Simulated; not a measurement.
# N5Nb4, PBE: a self-consistent calculation at fixed positions

Program: an electronic-structure code (development build), plane waves with its own PAW datasets. The cell is a slab in vacuum. It was generated, and needn't be a real material.

## Input

Lengths are in Å, energies in eV and positions fractional. Keys for the starting density, mixing and convergence are left out.

```yaml
crystal:
  lattice:
    - [4.381334, 0.0, 0.0]
    - [2.222038, -4.941702, 0.0]
    - [0.0, 0.0, 12.597045]
  atoms:
    - { symbol: "N", position: [0.853889, 0.974663, 0.273521] }
    - { symbol: "N", position: [0.784061, 0.17274, 0.057245] }
    - { symbol: "N", position: [0.140681, 0.423121, 0.193195] }
    - { symbol: "N", position: [0.455273, 0.783004, 0.116741] }
    - { symbol: "N", position: [0.565021, 0.573167, 0.35216] }
    - { symbol: Nb, position: [0.938148, 0.82177, 0.114885] }
    - { symbol: Nb, position: [0.02608, 0.580526, 0.362522] }
    - { symbol: Nb, position: [0.264051, 0.199377, 0.039687] }
    - { symbol: Nb, position: [0.654953, 0.383151, 0.199853] }
kpoints:
  mp_grid: { grid: [5, 4, 1], shift: [0.5, 0.5, 0.0] }
magnetization:
  spin_polarized: false
scf:
  occupations: { method: fermi_dirac, width: 0.0586 }
  lower_state_search: "off"
hamiltonian:
  pseudopotentials: { kind: paw }
  xc: pbe
basis:
  ecutwfc: 420
```

## Result

- Free energy: -20129.2873 eV per cell, -2236.5875 eV per atom (its zero depends on the PAW datasets)
- Energy extrapolated to zero smearing: -20129.2447 eV per cell
- Valence electrons: 77
- k-points at the start of the run: 10
- Spin: not polarised

Electrons near each atom are the smooth valence density's integral over a sphere (radii in Å: N 1.02, Nb 1.40). The spheres may overlap, only waves up to 11 Å⁻¹ are summed, and the values aren't ionic charges.

| Atom | Electrons |
|---|---|
| N 1 | 4.68 |
| N 2 | 5.10 |
| N 3 | 4.90 |
| N 4 | 4.79 |
| N 5 | 4.77 |
| Nb 6 | 11.81 |
| Nb 7 | 11.19 |
| Nb 8 | 11.30 |
| Nb 9 | 11.54 |

Long-wave Fourier components of the smooth valence density, as its integral over the cell times exp(-iG·r), in electrons:

| h k l | d, Å | Re | Im |
|---|---|---|---|
| 0 0 1 | 12.597 | 23.4 | -51.0 |
| 0 0 2 | 6.298 | -5.00 | -16.6 |
| 0 1 0 | 4.942 | -8.91 | -1.22 |
| 0 1 1 | 4.600 | 14.6 | 0.89 |
| 0 1 -1 | 4.600 | 9.25 | -20.1 |
| 0 0 3 | 4.199 | 3.77 | -15.8 |
| 1 1 0 | 4.015 | -0.89 | 8.91 |
| 1 0 0 | 3.996 | 8.88 | 5.22 |
| 0 1 2 | 3.888 | 4.99 | -14.8 |
| 0 1 -2 | 3.888 | 15.8 | 6.41 |
| 1 1 1 | 3.825 | 7.12 | -2.57 |
| 1 1 -1 | 3.825 | -7.34 | 3.55 |
| 1 0 1 | 3.809 | 6.80 | -8.51 |
| 1 0 -1 | 3.809 | -8.52 | 3.90 |

This state isn't known to be the ground state.
